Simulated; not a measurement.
# N2H12B2, a composed functional: a self-consistent calculation at fixed positions

Program: an electronic-structure code (development build), plane waves with its own PAW datasets. The cell is a slab in vacuum. It was generated, and needn't be a real material.

## Input

Lengths are in Å, energies in eV and positions fractional. Keys for the starting density, mixing and convergence are left out.

```yaml
crystal:
  lattice:
    - [5.044667, 0.0, 0.0]
    - [-0.182932, 5.565894, 0.0]
    - [0.0, 0.0, 12.972338]
  atoms:
    - { symbol: "N", position: [0.280747, 0.002954, 0.331578] }
    - { symbol: "N", position: [0.800391, 0.494098, 0.153373] }
    - { symbol: H, position: [0.337584, 7.2e-05, 0.034698] }
    - { symbol: H, position: [0.824229, 0.494843, 0.070795] }
    - { symbol: H, position: [0.36386, 0.134323, 0.310081] }
    - { symbol: H, position: [0.881549, 0.351766, 0.184662] }
    - { symbol: H, position: [0.357255, 0.87068, 0.297743] }
    - { symbol: H, position: [0.894205, 0.641512, 0.1875] }
    - { symbol: B, position: [0.954309, 0.985278, 0.317238] }
    - { symbol: B, position: [0.474086, 0.507381, 0.181148] }
    - { symbol: H, position: [0.927452, 0.007253, 0.228263] }
    - { symbol: H, position: [0.420323, 0.492898, 0.259858] }
    - { symbol: H, position: [0.842157, 0.182786, 0.334002] }
    - { symbol: H, position: [0.379195, 0.319594, 0.137113] }
    - { symbol: H, position: [0.87242, 0.804051, 0.349018] }
    - { symbol: H, position: [0.366776, 0.671972, 0.138205] }
kpoints:
  mp_grid: { grid: [4, 3, 1], shift: [0.0, 0.0, 0.0] }
magnetization:
  spin_polarized: false
scf:
  occupations: { method: fermi_dirac }
  lower_state_search: "off"
hamiltonian:
  pseudopotentials: { kind: paw }
  xc: { exchange: { b88: 0.76, rpbe: 0.24 }, correlation: pbesol }
basis:
  ecutwfc: 420
```

## Result

- Free energy: -1276.5071 eV per cell, -79.7817 eV per atom (its zero depends on the PAW datasets)
- Energy extrapolated to zero smearing: -1276.4056 eV per cell
- Valence electrons: 28
- k-points at the start of the run: 7
- Spin: not polarised

Electrons near each atom are the smooth valence density's integral over a sphere (radii in Å: N 1.02, H 0.66, B 1.15). The spheres may overlap, only waves up to 11 Å⁻¹ are summed, and the values aren't ionic charges.

| Atom | Electrons |
|---|---|
| N 1 | 5.41 |
| N 2 | 5.49 |
| H 3 | 0.43 |
| H 4 | 0.84 |
| H 5 | 1.28 |
| H 6 | 1.00 |
| H 7 | 1.10 |
| H 8 | 0.92 |
| B 9 | 3.58 |
| B 10 | 3.62 |
| H 11 | 0.78 |
| H 12 | 0.92 |
| H 13 | 0.73 |
| H 14 | 0.73 |
| H 15 | 0.83 |
| H 16 | 0.77 |

Long-wave Fourier components of the smooth valence density, as its integral over the cell times exp(-iG·r), in electrons:

| h k l | d, Å | Re | Im |
|---|---|---|---|
| 0 0 1 | 12.972 | 2.50 | -22.8 |
| 0 0 2 | 6.486 | -11.3 | -1.82 |
| 0 1 0 | 5.566 | 0.16 | -0.04 |
| 0 1 1 | 5.115 | -7.90 | -0.39 |
| 0 1 -1 | 5.115 | -7.82 | -0.03 |
| 1 0 0 | 5.042 | 0.27 | -0.20 |
| 1 0 1 | 4.699 | -1.34 | 2.65 |
| 1 0 -1 | 4.699 | -1.16 | 3.48 |
| 0 0 3 | 4.324 | 0.75 | 0.75 |
| 0 1 2 | 4.224 | -0.95 | 13.0 |
| 0 1 -2 | 4.224 | -0.44 | -12.9 |
| 1 0 2 | 3.981 | 5.10 | 1.71 |
| 1 0 -2 | 3.981 | -5.96 | -1.18 |
| 1 -1 0 | 3.799 | 1.90 | -7.66 |

This state isn't known to be the ground state.
